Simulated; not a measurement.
# Cs2Cu4Br6, PBE: a self-consistent calculation at fixed positions

Program: an electronic-structure code (development build), plane waves with its own PAW datasets. The cell is a slab in vacuum. It was generated, and needn't be a real material.

## Input

Lengths are in Å, energies in eV and positions fractional. Keys for the starting density, mixing and convergence are left out.

```yaml
crystal:
  lattice:
    - [5.566786, 0.0, 0.0]
    - [-0.044127, 7.687322, 0.0]
    - [0.0, 0.0, 17.014816]
  atoms:
    - { symbol: Cs, position: [0.749084, 0.663872, 0.036004] }
    - { symbol: Cs, position: [0.255924, 0.223449, 0.191162] }
    - { symbol: Cu, position: [0.008827, 0.714926, 0.262097] }
    - { symbol: Cu, position: [0.490604, 0.9498, 0.397675] }
    - { symbol: Cu, position: [0.002094, 0.950904, 0.399286] }
    - { symbol: Cu, position: [0.497789, 0.71396, 0.262805] }
    - { symbol: Br, position: [0.747898, 0.977878, 0.280019] }
    - { symbol: Br, position: [0.248595, 0.684196, 0.380412] }
    - { symbol: Br, position: [0.746818, 0.463735, 0.257012] }
    - { symbol: Br, position: [0.253677, 0.197227, 0.402791] }
    - { symbol: Br, position: [0.243551, 0.754706, 0.154121] }
    - { symbol: Br, position: [0.744949, 0.126473, 0.070625] }
kpoints:
  mp_grid: { grid: [3, 3, 1], shift: [0.0, 0.5, 0.0] }
magnetization:
  spin_polarized: false
scf:
  occupations: { method: fermi_dirac }
  lower_state_search: "off"
hamiltonian:
  pseudopotentials: { kind: paw }
  xc: pbe
basis:
  ecutwfc: 420
```

## Result

- Free energy: -54548.7947 eV per cell, -4545.7329 eV per atom (its zero depends on the PAW datasets)
- Energy extrapolated to zero smearing: -54548.7937 eV per cell
- Valence electrons: 136
- k-points at the start of the run: 5
- Spin: not polarised

Electrons near each atom are the smooth valence density's integral over a sphere (radii in Å: Cs 1.40, Cu 1.40, Br 1.40). The spheres may overlap, only waves up to 11 Å⁻¹ are summed, and the values aren't ionic charges.

| Atom | Electrons |
|---|---|
| Cs 1 | 6.67 |
| Cs 2 | 6.71 |
| Cu 3 | 18.71 |
| Cu 4 | 18.47 |
| Cu 5 | 18.42 |
| Cu 6 | 18.67 |
| Br 7 | 6.20 |
| Br 8 | 6.21 |
| Br 9 | 6.17 |
| Br 10 | 6.15 |
| Br 11 | 6.24 |
| Br 12 | 6.06 |

Long-wave Fourier components of the smooth valence density, as its integral over the cell times exp(-iG·r), in electrons:

| h k l | d, Å | Re | Im |
|---|---|---|---|
| 0 0 1 | 17.015 | -23.8 | -101 |
| 0 0 2 | 8.507 | -32.0 | 36.2 |
| 0 1 0 | 7.687 | 28.2 | 46.0 |
| 0 1 1 | 7.005 | 12.9 | -22.3 |
| 0 1 -1 | 7.005 | -65.6 | 5.75 |
| 0 1 2 | 5.704 | 1.41 | 2.45 |
| 0 1 -2 | 5.704 | 32.5 | -55.7 |
| 0 0 3 | 5.672 | 23.6 | -6.40 |
| 1 0 0 | 5.567 | -0.49 | -2.27 |
| 1 0 1 | 5.291 | -4.48 | 14.2 |
| 1 0 -1 | 5.291 | 4.26 | 13.3 |
| 1 0 2 | 4.658 | 6.96 | 3.07 |
| 1 0 -2 | 4.658 | -6.16 | 3.54 |
| 0 1 3 | 4.564 | -11.6 | -23.6 |

This state isn't known to be the ground state.
